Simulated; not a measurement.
# Br6Au2Rb2, a composed functional: a self-consistent calculation at fixed positions

Program: an electronic-structure code (development build), plane waves with its own PAW datasets. The cell is strained, with displaced atoms. It was generated, and needn't be a real material.

## Input

Lengths are in Å, energies in eV and positions fractional. Keys for the starting density, mixing and convergence are left out.

```yaml
crystal:
  lattice:
    - [-0.022109, 7.136345, 0.039193]
    - [3.286174, -3.548093, 5.541987]
    - [5.325708, 3.522086, -5.428107]
  atoms:
    - { symbol: Br, position: [0.28759, 0.219361, 0.614307] }
    - { symbol: Br, position: [0.730551, 0.77494, 0.349661] }
    - { symbol: Au, position: [0.998929, 0.978768, 0.959982] }
    - { symbol: Rb, position: [0.735877, 0.269717, 0.736901] }
    - { symbol: Rb, position: [0.200468, 0.669047, 0.258019] }
    - { symbol: Au, position: [0.475457, 0.490991, 0.525479] }
    - { symbol: Br, position: [0.297524, 0.266624, 0.148664] }
    - { symbol: Br, position: [0.19244, 0.798181, 0.836541] }
    - { symbol: Br, position: [0.728693, 0.727401, 0.843857] }
    - { symbol: Br, position: [0.803528, 0.239434, 0.159607] }
kpoints:
  mp_grid: { grid: [2, 2, 1], shift: [0, 0, 0] }
magnetization:
  spin_polarized: false
scf:
  occupations: { method: fermi_dirac }
hamiltonian:
  pseudopotentials: { kind: paw }
  xc:
    exchange: pbe
    correlation: pbe
    exx: { coeff: 0.377, omega: 0.334 }
basis:
  ecutwfc: 420
```

## Result

The hybrid ran on the mesh above. Its free energy and density were then corrected to a 3×3×3 mesh, by adding the change that a PBE run showed between the two meshes.

- Free energy: -49569.9074 eV per cell, -4956.9907 eV per atom (its zero depends on the PAW datasets)
- Valence electrons: 98
- k-points at the start of the run: 4
- Spin: not polarised

Electrons near each atom are the smooth valence density's integral over a sphere (radii in Å: Br 1.40, Au 1.40, Rb 1.40). The spheres may overlap, only waves up to 11 Å⁻¹ are summed, and the values aren't ionic charges.

| Atom | Electrons |
|---|---|
| Br 1 | 6.77 |
| Br 2 | 6.12 |
| Au 3 | 18.42 |
| Rb 4 | 7.45 |
| Rb 5 | 7.47 |
| Au 6 | 18.22 |
| Br 7 | 6.07 |
| Br 8 | 6.72 |
| Br 9 | 6.40 |
| Br 10 | 6.12 |

Long-wave Fourier components of the smooth valence density, as its integral over the cell times exp(-iG·r), in electrons:

| h k l | d, Å | Re | Im |
|---|---|---|---|
| 0 0 1 | 7.363 | 3.81 | 6.17 |
| 0 1 0 | 6.231 | -1.91 | 0.05 |
| 1 0 0 | 6.022 | 0.98 | -1.73 |
| 1 -1 1 | 5.962 | 4.55 | 2.49 |
| 0 1 -1 | 5.518 | 28.3 | -1.18 |
| 1 -1 0 | 5.473 | 30.5 | -3.58 |
| 1 0 1 | 5.451 | 28.4 | 2.44 |
| 0 1 1 | 4.243 | 29.9 | 7.23 |
| 1 0 -1 | 4.139 | 33.9 | 3.34 |
| 1 -1 2 | 4.091 | 37.9 | 3.23 |
| 1 1 0 | 3.695 | 27.7 | 8.41 |
| 0 0 2 | 3.681 | 7.64 | 1.42 |
| 1 -2 1 | 3.674 | 26.4 | -5.93 |
| 1 -1 -1 | 3.638 | -10.8 | -8.60 |

This state isn't known to be the ground state.
